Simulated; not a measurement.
# Ru2LuSi2, a composed functional: a self-consistent calculation at fixed positions

Program: an electronic-structure code (development build), plane waves with its own PAW datasets. The cell is a known structure type with other elements put in, at an estimated volume. It was generated, and needn't be a real material.

## Input

Lengths are in Å, energies in eV and positions fractional. Keys for the starting density, mixing and convergence are left out.

```yaml
crystal:
  lattice:
    - [0.0, 4.113253, 0.0]
    - [4.113253, 0.0, 0.0]
    - [2.056626, 2.056626, -4.779209]
  atoms:
    - { symbol: Ru, position: [0.75, 0.25, 0.5] }
    - { symbol: Ru, position: [0.25, 0.75, 0.5] }
    - { symbol: Lu, position: [0.0, 0.0, 0.0] }
    - { symbol: Si, position: [0.375, 0.375, 0.25] }
    - { symbol: Si, position: [0.625, 0.625, 0.75] }
kpoints:
  mp_grid: { grid: [5, 5, 4], shift: [0.5, 0.5, 0.5] }
magnetization:
  spin_polarized: false
scf:
  occupations: { method: fermi_dirac }
  lower_state_search: "off"
hamiltonian:
  pseudopotentials: { kind: paw }
  xc: { exchange: r2scan, correlation: pbesol }
basis:
  ecutwfc: 500
```

## Result

- Free energy: -27839.0942 eV per cell, -5567.8188 eV per atom (its zero depends on the PAW datasets)
- Energy extrapolated to zero smearing: -27839.0550 eV per cell
- Valence electrons: 65
- k-points at the start of the run: 30
- Spin: not polarised

Electrons near each atom are the smooth valence density's integral over a sphere (radii in Å: Ru 1.40, Lu 1.40, Si 1.40). The spheres may overlap, only waves up to 11 Å⁻¹ are summed, and the values aren't ionic charges.

| Atom | Electrons |
|---|---|
| Ru 1 | 15.54 |
| Ru 2 | 15.54 |
| Lu 3 | 22.78 |
| Si 4 | 4.09 |
| Si 5 | 4.09 |

Long-wave Fourier components of the smooth valence density, as its integral over the cell times exp(-iG·r), in electrons:

| h k l | d, Å | Re | Im |
|---|---|---|---|
| 0 0 1 | 4.779 | -5.12 | 0.00 |
| 0 1 0 | 3.778 | 16.7 | 0.00 |
| 0 1 1 | 3.778 | 16.7 | 0.00 |
| 1 0 0 | 3.778 | 16.7 | 0.00 |
| 1 0 1 | 3.778 | 16.7 | 0.00 |
| 0 1 2 | 2.519 | 16.1 | 0.00 |
| 0 1 -1 | 2.519 | 16.1 | 0.00 |
| 1 0 2 | 2.519 | 16.1 | 0.00 |
| 1 0 -1 | 2.519 | 16.1 | 0.00 |
| 1 1 0 | 2.485 | 31.0 | 0.00 |
| 1 1 2 | 2.485 | 31.0 | 0.00 |
| 1 -1 1 | 2.485 | 31.0 | 0.00 |
| 1 -1 -1 | 2.485 | 31.0 | 0.00 |
| 0 0 2 | 2.390 | 28.7 | 0.00 |

This state isn't known to be the ground state.
